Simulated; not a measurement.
# Eu4Ga4Ir4, PBE: a self-consistent calculation at fixed positions

Program: an electronic-structure code (development build), plane waves with its own PAW datasets. The cell is a known structure type with other elements put in, then strained and with its atoms displaced. It was generated, and needn't be a real material.

## Input

Lengths are in Å, energies in eV and positions fractional. Keys for the starting density, mixing and convergence are left out.

```yaml
crystal:
  lattice:
    - [4.334577, -0.060862, 0.004697]
    - [-2.219996, 3.881524, -0.005755]
    - [0.018756, -0.015706, 17.417093]
  atoms:
    - { symbol: Eu, position: [0.958441, 0.97578, 0.992842] }
    - { symbol: Eu, position: [0.961358, 0.914938, 0.47779] }
    - { symbol: Eu, position: [0.001004, 0.969764, 0.252883] }
    - { symbol: Eu, position: [0.912052, 0.992383, 0.723047] }
    - { symbol: Ga, position: [0.632842, 0.261455, 0.167775] }
    - { symbol: Ga, position: [0.269679, 0.653066, 0.655401] }
    - { symbol: Ga, position: [0.691448, 0.325061, 0.335382] }
    - { symbol: Ga, position: [0.293829, 0.638097, 0.842543] }
    - { symbol: Ir, position: [0.368595, 0.723287, 0.126161] }
    - { symbol: Ir, position: [0.705417, 0.298831, 0.619976] }
    - { symbol: Ir, position: [0.401484, 0.703352, 0.388924] }
    - { symbol: Ir, position: [0.660372, 0.357166, 0.89278] }
kpoints:
  mp_grid: { grid: [5, 5, 1], shift: [0.0, 0.0, 0.5] }
magnetization:
  spin_polarized: false
scf:
  occupations: { method: fermi_dirac }
  lower_state_search: "off"
hamiltonian:
  pseudopotentials: { kind: paw }
  xc: pbe
basis:
  ecutwfc: 420
```

## Result

- Free energy: -97915.4349 eV per cell, -8159.6196 eV per atom (its zero depends on the PAW datasets)
- Energy extrapolated to zero smearing: -97913.7328 eV per cell
- Valence electrons: 188
- k-points at the start of the run: 13
- Spin: not polarised

Electrons near each atom are the smooth valence density's integral over a sphere (radii in Å: Eu 1.40, Ga 1.40, Ir 1.40). The spheres may overlap, only waves up to 11 Å⁻¹ are summed, and the values aren't ionic charges.

| Atom | Electrons |
|---|---|
| Eu 1 | 14.65 |
| Eu 2 | 14.77 |
| Eu 3 | 14.79 |
| Eu 4 | 14.87 |
| Ga 5 | 12.43 |
| Ga 6 | 12.54 |
| Ga 7 | 12.13 |
| Ga 8 | 11.99 |
| Ir 9 | 15.90 |
| Ir 10 | 16.03 |
| Ir 11 | 15.93 |
| Ir 12 | 15.83 |

Long-wave Fourier components of the smooth valence density, as its integral over the cell times exp(-iG·r), in electrons:

| h k l | d, Å | Re | Im |
|---|---|---|---|
| 0 0 1 | 17.417 | -3.51 | -3.41 |
| 0 0 2 | 8.709 | -14.4 | 0.60 |
| 0 0 3 | 5.806 | 8.39 | 3.83 |
| 0 0 4 | 4.354 | -31.2 | 25.0 |
| 0 1 0 | 3.850 | 9.83 | 9.95 |
| 1 -1 0 | 3.822 | -8.65 | 4.56 |
| 0 1 -1 | 3.761 | -3.01 | 5.69 |
| 0 1 1 | 3.758 | 1.17 | -14.6 |
| 1 -1 1 | 3.735 | -6.28 | -4.58 |
| 1 0 0 | 3.732 | 1.10 | 14.8 |
| 1 -1 -1 | 3.731 | 9.73 | 1.48 |
| 1 0 1 | 3.650 | -4.37 | 5.69 |
| 1 0 -1 | 3.649 | -5.43 | -11.5 |
| 0 1 -2 | 3.523 | 6.95 | 15.3 |

This state isn't known to be the ground state.
